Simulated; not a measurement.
# GdB2Ru3, r2SCAN: a self-consistent calculation at fixed positions

Program: an electronic-structure code (development build), plane waves with its own PAW datasets. The cell matches entry 4331424 of the Crystallography Open Database, at 0.970 times its volume per atom.

## Input

Lengths are in Å, energies in eV and positions fractional. Keys for the starting density, mixing and convergence are left out.

```yaml
crystal:
  lattice:
    - [5.437888, 0.0, 0.0]
    - [-2.718944, 4.709352, 0.0]
    - [0.0, 0.0, 2.99366]
  atoms:
    - { symbol: Gd, position: [0.0, 0.0, 0.0] }
    - { symbol: B, position: [0.3333, 0.6667, 0.0] }
    - { symbol: B, position: [0.6666, 0.3333, 0.0] }
    - { symbol: Ru, position: [0.5, 0.0, 0.5] }
    - { symbol: Ru, position: [0.5, 0.5, 0.5] }
    - { symbol: Ru, position: [0.0, 0.5, 0.5] }
kpoints:
  mp_grid: { grid: [4, 4, 6], shift: [0.0, 0.0, 0.5] }
magnetization:
  spin_polarized: false
scf:
  occupations: { method: methfessel_paxton, width: 0.0153 }
hamiltonian:
  pseudopotentials: { kind: paw }
  xc: r2scan
basis:
  ecutwfc: 500
```

## Result

- Free energy: -27326.0673 eV per cell, -4554.3445 eV per atom (its zero depends on the PAW datasets)
- Energy extrapolated to zero smearing: -27326.0673 eV per cell
- Valence electrons: 72
- k-points at the start of the run: 48 (the crystal's symmetry wasn't imposed)
- Spin: not polarised

Electrons near each atom are the smooth valence density's integral over a sphere (radii in Å: Gd 1.40, B 1.15, Ru 1.40). The spheres may overlap, only waves up to 11 Å⁻¹ are summed, and the values aren't ionic charges.

| Atom | Electrons |
|---|---|
| Gd 1 | 15.99 |
| B 2 | 3.25 |
| B 3 | 3.25 |
| Ru 4 | 15.62 |
| Ru 5 | 15.62 |
| Ru 6 | 15.62 |

Long-wave Fourier components of the smooth valence density, as its integral over the cell times exp(-iG·r), in electrons:

| h k l | d, Å | Re | Im |
|---|---|---|---|
| 0 1 0 | 4.709 | -1.03 | 0.00 |
| 1 0 0 | 4.709 | -1.03 | 0.00 |
| 1 -1 0 | 4.709 | -1.03 | 0.00 |
| 0 0 1 | 2.994 | -15.7 | 0.00 |
| 1 1 0 | 2.719 | 2.98 | 0.00 |
| 1 -2 0 | 2.719 | 2.98 | 0.00 |
| 2 -1 0 | 2.719 | 2.98 | 0.00 |
| 0 1 1 | 2.526 | 15.9 | 0.00 |
| 0 1 -1 | 2.526 | 15.9 | 0.00 |
| 1 0 1 | 2.526 | 15.9 | 0.00 |
| 1 0 -1 | 2.526 | 15.9 | 0.00 |
| 1 -1 1 | 2.526 | 15.9 | 0.00 |
| 1 -1 -1 | 2.526 | 15.9 | 0.00 |
| 0 2 0 | 2.355 | 29.3 | 0.00 |

This state isn't known to be the ground state.
